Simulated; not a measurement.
# Cd10C4, r2SCAN: a self-consistent calculation at fixed positions

Program: an electronic-structure code (development build), plane waves with its own PAW datasets. The cell is disordered. It was generated, and needn't be a real material.

## Input

Lengths are in Å, energies in eV and positions fractional. Keys for the starting density, mixing and convergence are left out.

```yaml
crystal:
  lattice:
    - [5.978974, 0.509343, -0.24241]
    - [-0.535083, 5.909759, 0.644864]
    - [0.211148, -0.232625, 7.026563]
  atoms:
    - { symbol: Cd, position: [0.97009, 0.937302, 0.114116] }
    - { symbol: Cd, position: [0.456833, 0.136015, 0.499622] }
    - { symbol: Cd, position: [0.914686, 0.020047, 0.526481] }
    - { symbol: Cd, position: [0.431821, 0.415537, 0.097224] }
    - { symbol: Cd, position: [0.766473, 0.439722, 0.654292] }
    - { symbol: Cd, position: [0.123549, 0.458351, 0.395146] }
    - { symbol: Cd, position: [0.414376, 0.88419, 0.986449] }
    - { symbol: Cd, position: [0.172576, 0.245682, 0.797676] }
    - { symbol: Cd, position: [0.60515, 0.734352, 0.346559] }
    - { symbol: Cd, position: [0.896294, 0.48095, 0.038931] }
    - { symbol: C, position: [0.726283, 0.196745, 0.25134] }
    - { symbol: C, position: [0.233285, 0.834097, 0.673615] }
    - { symbol: C, position: [0.383932, 0.549511, 0.640557] }
    - { symbol: C, position: [0.223532, 0.850109, 0.377086] }
kpoints:
  mp_grid: { grid: [3, 3, 3], shift: [0.5, 0.0, 0.0] }
magnetization:
  spin_polarized: false
scf:
  occupations: { method: fermi_dirac }
  lower_state_search: "off"
hamiltonian:
  pseudopotentials: { kind: paw }
  xc: r2scan
basis:
  ecutwfc: 500
```

## Result

- Free energy: -83671.3718 eV per cell, -5976.5266 eV per atom (its zero depends on the PAW datasets)
- Energy extrapolated to zero smearing: -83671.2655 eV per cell
- Valence electrons: 216
- k-points at the start of the run: 14
- Spin: not polarised

Electrons near each atom are the smooth valence density's integral over a sphere (radii in Å: Cd 1.40, C 1.06). The spheres may overlap, only waves up to 11 Å⁻¹ are summed, and the values aren't ionic charges.

| Atom | Electrons |
|---|---|
| Cd 1 | 18.80 |
| Cd 2 | 18.89 |
| Cd 3 | 18.87 |
| Cd 4 | 18.82 |
| Cd 5 | 18.84 |
| Cd 6 | 18.87 |
| Cd 7 | 18.71 |
| Cd 8 | 18.89 |
| Cd 9 | 18.84 |
| Cd 10 | 18.83 |
| C 11 | 3.41 |
| C 12 | 3.34 |
| C 13 | 3.36 |
| C 14 | 3.44 |

Long-wave Fourier components of the smooth valence density, as its integral over the cell times exp(-iG·r), in electrons:

| h k l | d, Å | Re | Im |
|---|---|---|---|
| 0 0 1 | 7.014 | -7.98 | -16.3 |
| 1 0 0 | 6.005 | 4.99 | -3.44 |
| 0 1 0 | 5.953 | -7.34 | -15.8 |
| 0 1 1 | 4.710 | 17.1 | 11.9 |
| 1 0 -1 | 4.590 | -6.00 | -18.1 |
| 1 0 1 | 4.534 | 7.72 | -4.33 |
| 0 1 -1 | 4.385 | -33.8 | 8.87 |
| 1 -1 0 | 4.246 | 11.6 | 2.91 |
| 1 1 0 | 4.209 | -13.5 | -18.2 |
| 1 -1 -1 | 3.734 | -13.4 | -2.24 |
| 1 1 1 | 3.679 | 28.7 | -17.6 |
| 1 1 -1 | 3.544 | -18.8 | -10.8 |
| 1 -1 1 | 3.539 | 14.0 | -17.6 |
| 0 0 2 | 3.507 | 39.5 | -17.0 |

This state isn't known to be the ground state.
